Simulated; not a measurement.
# Au4Se8Na4, PBE: a self-consistent calculation at fixed positions

Program: an electronic-structure code (development build), plane waves with its own PAW datasets. The cell matches entry 1510244 of the Crystallography Open Database, at 1.034 times its volume per atom.

## Input

Lengths are in Å, energies in eV and positions fractional. Keys for the starting density, mixing and convergence are left out.

```yaml
crystal:
  lattice:
    - [7.070207, 0.0, 0.0]
    - [0.0, 8.468877, 0.0]
    - [-1.786373, 0.0, 6.561357]
  atoms:
    - { symbol: Au, position: [0.2176, 0.6311, 0.0087] }
    - { symbol: Au, position: [0.7824, 0.1311, 0.4913] }
    - { symbol: Au, position: [0.7824, 0.3689, 0.9913] }
    - { symbol: Au, position: [0.2176, 0.8689, 0.5087] }
    - { symbol: Se, position: [0.4157, 0.8314, 0.2506] }
    - { symbol: Se, position: [0.5843, 0.3314, 0.2494] }
    - { symbol: Se, position: [0.5843, 0.1686, 0.7494] }
    - { symbol: Se, position: [0.4157, 0.6686, 0.7506] }
    - { symbol: Na, position: [0.275, 0.366, 0.488] }
    - { symbol: Na, position: [0.725, 0.866, 0.012] }
    - { symbol: Na, position: [0.725, 0.634, 0.512] }
    - { symbol: Na, position: [0.275, 0.134, 0.988] }
    - { symbol: Se, position: [0.9795, 0.5764, 0.2122] }
    - { symbol: Se, position: [0.0205, 0.0764, 0.2878] }
    - { symbol: Se, position: [0.0205, 0.4236, 0.7878] }
    - { symbol: Se, position: [0.9795, 0.9236, 0.7122] }
kpoints:
  mp_grid: { grid: [3, 2, 3], shift: [0.0, 0.5, 0.5] }
magnetization:
  spin_polarized: false
scf:
  occupations: { method: gaussian, width: 0.0129 }
  lower_state_search: "off"
hamiltonian:
  pseudopotentials: { kind: paw }
  xc: pbe
basis:
  ecutwfc: 420
```

## Result

- Free energy: -102303.8434 eV per cell, -6393.9902 eV per atom (its zero depends on the PAW datasets)
- Energy extrapolated to zero smearing: -102303.8434 eV per cell
- Valence electrons: 240
- k-points at the start of the run: 5
- Spin: not polarised

Electrons near each atom are the smooth valence density's integral over a sphere (radii in Å: Au 1.40, Se 1.40, Na 1.40). The spheres may overlap, only waves up to 11 Å⁻¹ are summed, and the values aren't ionic charges.

| Atom | Electrons |
|---|---|
| Au 1 | 17.93 |
| Au 2 | 17.93 |
| Au 3 | 17.93 |
| Au 4 | 17.93 |
| Se 5 | 15.03 |
| Se 6 | 15.03 |
| Se 7 | 15.03 |
| Se 8 | 15.03 |
| Na 9 | 8.24 |
| Na 10 | 8.24 |
| Na 11 | 8.24 |
| Na 12 | 8.24 |
| Se 13 | 15.04 |
| Se 14 | 15.04 |
| Se 15 | 15.04 |
| Se 16 | 15.04 |

Long-wave Fourier components of the smooth valence density, as the integral over the cell of the density times exp(-iG·r), in electrons:

| h k l | d, Å | Re | Im |
|---|---|---|---|
| 1 0 0 | 6.822 | 16.2 | 0.00 |
| 1 1 0 | 5.313 | 44.1 | 0.00 |
| 1 -1 0 | 5.313 | -44.1 | 0.00 |
| 0 1 1 | 5.187 | -33.9 | 0.00 |
| 0 1 -1 | 5.187 | -33.9 | 0.00 |
| 1 1 -1 | 4.617 | -7.04 | 0.00 |
| 1 -1 -1 | 4.617 | -7.04 | 0.00 |
| 0 2 0 | 4.234 | -5.12 | 0.00 |
| 1 1 1 | 3.769 | -34.8 | 0.00 |
| 1 -1 1 | 3.769 | -34.8 | 0.00 |
| 1 2 0 | 3.598 | 48.8 | 0.00 |
| 1 -2 0 | 3.598 | 48.8 | 0.00 |
| 0 2 1 | 3.558 | 2.03 | 0.00 |
| 0 2 -1 | 3.558 | -2.03 | 0.00 |

This state isn't known to be the ground state.
